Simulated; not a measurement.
# NiO2H2, ωPBEh: a self-consistent calculation at fixed positions

Program: an electronic-structure code (development build), plane waves with its own PAW datasets. The cell is strained, with displaced atoms. It was generated, and needn't be a real material.

## Input

Lengths are in Å, energies in eV and positions fractional. Keys for the starting density, mixing and convergence are left out.

```yaml
crystal:
  lattice:
    - [3.15341, 0.08148, -0.051954]
    - [-1.506142, 2.744286, 0.061069]
    - [-0.076531, 0.059691, 4.846956]
  atoms:
    - { symbol: Ni, position: [0.991506, 0.9949, 0.995212], spin: 2.0 }
    - { symbol: O, position: [0.337085, 0.676574, 0.21924] }
    - { symbol: O, position: [0.684963, 0.359645, 0.795871] }
    - { symbol: H, position: [0.33649, 0.676461, 0.462827] }
    - { symbol: H, position: [0.687745, 0.32933, 0.547755] }
kpoints:
  mp_grid: { grid: [6, 6, 4], shift: [0, 0, 0] }
magnetization:
  spin_polarized: true
scf:
  occupations: { method: fermi_dirac }
hamiltonian:
  pseudopotentials: { kind: paw }
  xc: wpbeh
basis:
  ecutwfc: 420
```

## Result

- Free energy: -7004.2749 eV per cell, -1400.8550 eV per atom (its zero depends on the PAW datasets)
- Energy extrapolated to zero smearing: -7004.2749 eV per cell
- Valence electrons: 32
- k-points at the start of the run: 76
- Spin: collinear
- Total spin moment of the cell: about 2.0 μB

Electrons near each atom are the smooth valence density's integral over a sphere (radii in Å: Ni 1.38, O 0.95, H 0.66). The spheres may overlap, only waves up to 11 Å⁻¹ are summed, and the values aren't ionic charges. The spin moments are the program's own, from other spheres that don't overlap.

| Atom | Electrons | Spin moment, μB |
|---|---|---|
| Ni 1 | 17.47 | 1.71 |
| O 2 | 5.70 | 0.07 |
| O 3 | 5.71 | 0.08 |
| H 4 | 0.66 | 0.00 |
| H 5 | 0.62 | 0.00 |

Long-wave Fourier components of the smooth valence density, as its integral over the cell times exp(-iG·r), in electrons:

| h k l | d, Å | Re | Im |
|---|---|---|---|
| 0 0 1 | 4.844 | 17.0 | 0.37 |
| 1 0 0 | 2.803 | 8.67 | 0.99 |
| 0 1 0 | 2.782 | 7.95 | 0.95 |
| 1 -1 0 | 2.682 | 8.15 | 0.12 |
| 1 0 -1 | 2.444 | 18.4 | 0.14 |
| 0 1 1 | 2.440 | 17.7 | -0.12 |
| 0 0 2 | 2.422 | 5.82 | 1.33 |
| 1 0 1 | 2.409 | 4.82 | 1.85 |
| 1 -1 -1 | 2.388 | 5.03 | -0.77 |
| 0 1 -1 | 2.385 | 5.06 | 0.48 |
| 1 -1 1 | 2.306 | 17.4 | 0.53 |
| 0 1 2 | 1.851 | 13.9 | 0.00 |
| 1 0 -2 | 1.848 | 13.7 | 0.04 |
| 1 -1 -2 | 1.835 | 9.98 | -0.35 |

This state isn't known to be the ground state.
